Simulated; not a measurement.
# Bi4Pt6S4, PBE: a self-consistent calculation at fixed positions

Program: an electronic-structure code (development build), plane waves with its own PAW datasets. The cell matches entry 7128637 of the Crystallography Open Database, at 1.038 times its volume per atom.

## Input

Lengths are in Å, energies in eV and positions fractional. Keys for the starting density, mixing and convergence are left out.

```yaml
crystal:
  lattice:
    - [-4.258729, 4.258729, 4.258729]
    - [4.258729, -4.258729, 4.258729]
    - [4.258729, 4.258729, -4.258729]
  atoms:
    - { symbol: Bi, position: [0.5, 0.0, 0.4864] }
    - { symbol: Bi, position: [0.0136, 0.0136, 0.0136] }
    - { symbol: Bi, position: [0.0, 0.4864, 0.5] }
    - { symbol: Bi, position: [0.4864, 0.5, 0.0] }
    - { symbol: Pt, position: [0.25, 0.5367, 0.2867] }
    - { symbol: Pt, position: [0.75, 0.9633, 0.2133] }
    - { symbol: Pt, position: [0.2867, 0.25, 0.5367] }
    - { symbol: Pt, position: [0.2133, 0.75, 0.9633] }
    - { symbol: Pt, position: [0.5367, 0.2867, 0.25] }
    - { symbol: Pt, position: [0.9633, 0.2133, 0.75] }
    - { symbol: S, position: [0.9484, 0.5, 0.0] }
    - { symbol: S, position: [0.0, 0.9484, 0.5] }
    - { symbol: S, position: [0.5516, 0.5516, 0.5516] }
    - { symbol: S, position: [0.5, 0.0, 0.9484] }
kpoints:
  mp_grid: { grid: [3, 3, 3], shift: [0.5, 0.5, 0.5] }
magnetization:
  spin_polarized: false
scf:
  occupations: { method: fermi_dirac }
  lower_state_search: "off"
hamiltonian:
  pseudopotentials: { kind: paw }
  xc: pbe
basis:
  ecutwfc: 420
```

## Result

- Free energy: -128337.2696 eV per cell, -9166.9478 eV per atom (its zero depends on the PAW datasets)
- Energy extrapolated to zero smearing: -128337.2080 eV per cell
- Valence electrons: 192
- k-points at the start of the run: 4
- Spin: not polarised

Electrons near each atom are the smooth valence density's integral over a sphere (radii in Å: Bi 1.40, Pt 1.40, S 1.32). The spheres may overlap, only waves up to 11 Å⁻¹ are summed, and the values aren't ionic charges.

| Atom | Electrons |
|---|---|
| Bi 1 | 12.74 |
| Bi 2 | 12.74 |
| Bi 3 | 12.74 |
| Bi 4 | 12.74 |
| Pt 5 | 17.06 |
| Pt 6 | 17.06 |
| Pt 7 | 17.06 |
| Pt 8 | 17.06 |
| Pt 9 | 17.06 |
| Pt 10 | 17.06 |
| S 11 | 5.48 |
| S 12 | 5.48 |
| S 13 | 5.48 |
| S 14 | 5.48 |

Long-wave Fourier components of the smooth valence density, as its integral over the cell times exp(-iG·r), in electrons:

| h k l | d, Å | Re | Im |
|---|---|---|---|
| 0 0 1 | 6.023 | 0.00 | -22.4 |
| 0 1 0 | 6.023 | 0.00 | -22.4 |
| 0 1 -1 | 6.023 | 0.00 | 22.4 |
| 1 0 0 | 6.023 | 0.00 | -22.4 |
| 1 0 -1 | 6.023 | 0.00 | -22.4 |
| 1 -1 0 | 6.023 | 0.00 | 22.4 |
| 1 1 -1 | 4.259 | 2.16 | 0.00 |
| 1 -1 1 | 4.259 | 2.16 | 0.00 |
| 1 -1 -1 | 4.259 | 2.16 | 0.00 |
| 0 1 1 | 3.477 | 10.2 | 26.0 |
| 0 1 -2 | 3.477 | 10.2 | 26.0 |
| 0 2 -1 | 3.477 | -10.2 | 26.0 |
| 1 0 1 | 3.477 | 10.2 | 26.0 |
| 1 0 -2 | 3.477 | -10.2 | -26.0 |

This state isn't known to be the ground state.
